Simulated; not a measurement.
# KF, r2SCAN: a self-consistent calculation at fixed positions

Program: an electronic-structure code (development build), plane waves with its own PAW datasets. The cell is a known structure type with other elements put in, at an estimated volume, with no exact symmetry. It was generated, and needn't be a real material.

## Input

Lengths are in Å, energies in eV and positions fractional. Keys for the starting density, mixing and convergence are left out.

```yaml
crystal:
  lattice:
    - [0.01003096, 2.63114205, 2.72740863]
    - [2.71409136, -0.01030142, 2.74774101]
    - [2.72583359, 2.66321666, -0.02204365]
  atoms:
    - { symbol: K, position: [0.998738, 0.015478, 0.966133] }
    - { symbol: F, position: [0.507475, 0.475761, 0.536141] }
kpoints:
  mp_grid: { grid: [6, 6, 6], shift: [0.5, 0.5, 0.0] }
magnetization:
  spin_polarized: false
scf:
  occupations: { method: fermi_dirac, width: 0.0257 }
  lower_state_search: "off"
hamiltonian:
  pseudopotentials: { kind: paw }
  xc: r2scan
basis:
  ecutwfc: 500
```

## Result

- Free energy: -2355.1238 eV per cell, -1177.5619 eV per atom (its zero depends on the PAW datasets)
- Energy extrapolated to zero smearing: -2355.1238 eV per cell
- Valence electrons: 16
- k-points at the start of the run: 108
- Spin: not polarised

Electrons near each atom are the smooth valence density's integral over a sphere (radii in Å: K 1.40, F 0.96). The spheres may overlap, only waves up to 11 Å⁻¹ are summed, and the values aren't ionic charges.

| Atom | Electrons |
|---|---|
| K 1 | 7.87 |
| F 2 | 6.72 |

Long-wave Fourier components of the smooth valence density, as its integral over the cell times exp(-iG·r), in electrons:

| h k l | d, Å | Re | Im |
|---|---|---|---|
| 0 0 1 | 3.148 | -0.43 | 2.41 |
| 0 1 0 | 3.130 | -0.43 | -1.38 |
| 1 1 1 | 3.114 | -0.48 | 1.34 |
| 1 0 0 | 3.098 | -0.48 | 0.30 |
| 1 1 0 | 2.748 | 9.95 | 0.15 |
| 0 1 1 | 2.715 | 9.85 | 0.13 |
| 1 0 1 | 2.652 | 9.39 | -0.44 |
| 1 0 -1 | 1.932 | 6.44 | 0.13 |
| 1 2 1 | 1.931 | 6.55 | 0.19 |
| 0 1 -1 | 1.923 | 6.12 | 0.59 |
| 1 1 2 | 1.905 | 6.04 | -0.42 |
| 2 1 1 | 1.894 | 6.28 | -0.29 |
| 1 -1 0 | 1.889 | 6.24 | -0.47 |
| 1 1 -1 | 1.659 | -1.11 | -1.57 |

This state isn't known to be the ground state.
